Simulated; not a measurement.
# F6TlCs3, Hartree-Fock: a self-consistent calculation at fixed positions

Program: an electronic-structure code (development build), plane waves with its own PAW datasets. The cell is strained, with displaced atoms. It was generated, and needn't be a real material.

## Input

Lengths are in Å, energies in eV and positions fractional. Keys for the starting density, mixing and convergence are left out.

```yaml
crystal:
  lattice:
    - [0.116247, 6.687981, -0.013515]
    - [6.495917, 0.116247, -0.06924]
    - [3.355233, 3.411708, -4.95311]
  atoms:
    - { symbol: F, position: [0.993487, 0.29552, 0.001578] }
    - { symbol: F, position: [0.296457, 0.001271, 0.990694] }
    - { symbol: F, position: [0.995078, 0.711776, 0.007535] }
    - { symbol: F, position: [0.716073, 0.993648, 0.004586] }
    - { symbol: Tl, position: [0.99515, 0.004502, 0.993091] }
    - { symbol: F, position: [0.213374, 0.203998, 0.576332] }
    - { symbol: F, position: [0.789573, 0.796901, 0.42417] }
    - { symbol: Cs, position: [0.49166, 0.503541, 0.021258] }
    - { symbol: Cs, position: [0.749765, 0.254296, 0.502576] }
    - { symbol: Cs, position: [0.255642, 0.741351, 0.49818] }
kpoints:
  mp_grid: { grid: [2, 2, 2], shift: [0, 0, 0] }
magnetization:
  spin_polarized: false
scf:
  occupations: { method: fermi_dirac, width: 0.0756 }
hamiltonian:
  pseudopotentials: { kind: paw }
  xc: hf
basis:
  ecutwfc: 420
```

## Result

The hybrid ran on the mesh above. Its free energy and density were then corrected to a 3×4×4 mesh, by adding the change that a PBE run showed between the two meshes.

- Free energy: -32931.1242 eV per cell, -3293.1124 eV per atom (its zero depends on the PAW datasets)
- Valence electrons: 82
- k-points at the start of the run: 8
- Spin: not polarised

Electrons near each atom are the smooth valence density's integral over a sphere (radii in Å: F 0.96, Tl 1.40, Cs 1.40). The spheres may overlap, only waves up to 11 Å⁻¹ are summed, and the values aren't ionic charges.

| Atom | Electrons |
|---|---|
| F 1 | 6.92 |
| F 2 | 6.88 |
| F 3 | 6.95 |
| F 4 | 6.97 |
| Tl 5 | 12.38 |
| F 6 | 6.87 |
| F 7 | 6.85 |
| Cs 8 | 6.67 |
| Cs 9 | 6.69 |
| Cs 10 | 6.69 |

Long-wave Fourier components of the smooth valence density, as its integral over the cell times exp(-iG·r), in electrons:

| h k l | d, Å | Re | Im |
|---|---|---|---|
| 1 0 1 | 5.535 | 17.9 | 1.31 |
| 1 0 0 | 5.518 | 17.1 | 0.58 |
| 0 1 1 | 5.468 | 17.5 | 1.66 |
| 0 1 0 | 5.365 | 17.4 | 0.14 |
| 0 0 1 | 4.911 | 18.6 | -0.48 |
| 1 1 1 | 4.741 | 10.9 | -0.22 |
| 1 -1 0 | 4.577 | 10.5 | 1.13 |
| 1 1 2 | 3.441 | 3.13 | -0.03 |
| 1 1 0 | 3.382 | 2.12 | 0.23 |
| 1 -1 -1 | 3.369 | 1.53 | 0.67 |
| 2 0 1 | 3.342 | 31.8 | 1.36 |
| 1 -1 1 | 3.328 | 2.52 | 0.37 |
| 0 2 1 | 3.246 | 31.0 | 0.68 |
| 0 1 2 | 2.948 | 5.38 | 1.96 |

This state isn't known to be the ground state.
